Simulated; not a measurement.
# Fe2Rb2Se4, PBE: a self-consistent calculation at fixed positions

Program: an electronic-structure code (development build), plane waves with its own PAW datasets. The cell is a known structure type with other elements put in, then strained and with its atoms displaced. It was generated, and needn't be a real material.

## Input

Lengths are in Å, energies in eV and positions fractional. Keys for the starting density, mixing and convergence are left out.

```yaml
crystal:
  lattice:
    - [3.62583, 5.925326, 0.001668]
    - [3.578918, -5.896427, 0.016363]
    - [2.016402, 0.014448, -5.0351]
  atoms:
    - { symbol: Fe, position: [0.001724, 0.000449, 0.740649], spin: 4, spin_axis: [0.52617, 0.35687, -0.77187] }
    - { symbol: Fe, position: [0.990743, 0.996098, 0.277218], spin: 4, spin_axis: [-0.10791, 0.41284, 0.90439] }
    - { symbol: Rb, position: [0.340131, 0.625582, 0.753589] }
    - { symbol: Rb, position: [0.647162, 0.346854, 0.252069] }
    - { symbol: Se, position: [0.296451, 0.110913, 0.896906] }
    - { symbol: Se, position: [0.891032, 0.688061, 0.607643] }
    - { symbol: Se, position: [0.692072, 0.907031, 0.0886] }
    - { symbol: Se, position: [0.100177, 0.307001, 0.39451] }
kpoints:
  mp_grid: { grid: [3, 3, 4], shift: [0.0, 0.0, 0.0] }
magnetization:
  noncollinear: true
  spin_orbit: false
scf:
  occupations: { method: gaussian, width: 0.0291 }
hamiltonian:
  pseudopotentials: { kind: paw }
  xc: pbe
basis:
  ecutwfc: 420
```

## Result

- Free energy: -37377.3601 eV per cell, -4672.1700 eV per atom (its zero depends on the PAW datasets)
- Energy extrapolated to zero smearing: -37377.3601 eV per cell
- Valence electrons: 114
- k-points at the start of the run: 19
- Spin: spinor wavefunctions
- Total spin moment of the cell: about (0.0, 0.0, 0.0) μB

Electrons near each atom are the smooth valence density's integral over a sphere (radii in Å: Fe 1.40, Rb 1.40, Se 1.40). The spheres may overlap, only waves up to 11 Å⁻¹ are summed, and the values aren't ionic charges. The spin moments are the program's own, under a smooth weight round each atom that overlaps its neighbours', so an atom can show some of a neighbour's spin and they needn't add up to the total.

| Atom | Electrons | Spin moment (x, y, z), μB |
|---|---|---|
| Fe 1 | 16.09 | 0.86, -0.09, -2.30 |
| Fe 2 | 16.05 | -0.87, 0.09, 2.33 |
| Rb 3 | 7.47 | 0.00, 0.00, 0.00 |
| Rb 4 | 7.46 | 0.00, 0.00, 0.00 |
| Se 5 | 15.19 | 0.01, 0.00, -0.04 |
| Se 6 | 15.25 | -0.01, 0.00, 0.01 |
| Se 7 | 15.13 | 0.01, 0.00, -0.02 |
| Se 8 | 15.27 | -0.01, 0.00, 0.03 |

Long-wave Fourier components of the smooth valence density, as the integral over the cell of the density times exp(-iG·r), in electrons:

| h k l | d, Å | Re | Im |
|---|---|---|---|
| 1 -1 0 | 5.911 | 42.0 | 1.47 |
| 1 0 0 | 5.842 | 34.2 | 0.66 |
| 0 1 0 | 5.809 | 32.3 | -1.91 |
| 0 0 1 | 5.040 | -2.04 | 1.36 |
| 1 0 1 | 4.628 | -11.7 | 0.34 |
| 0 1 1 | 4.604 | 6.80 | -0.90 |
| 1 -1 1 | 3.840 | 16.2 | 3.55 |
| 1 -1 -1 | 3.830 | -20.6 | -1.26 |
| 1 1 1 | 3.434 | -2.58 | 0.03 |
| 2 -1 0 | 3.406 | 28.8 | -1.46 |
| 1 -2 0 | 3.386 | 28.3 | 1.79 |
| 1 1 0 | 3.348 | -5.71 | 1.54 |
| 1 0 -1 | 3.321 | -35.6 | -0.76 |
| 0 1 -1 | 3.318 | 31.6 | 0.22 |

This state isn't known to be the ground state.
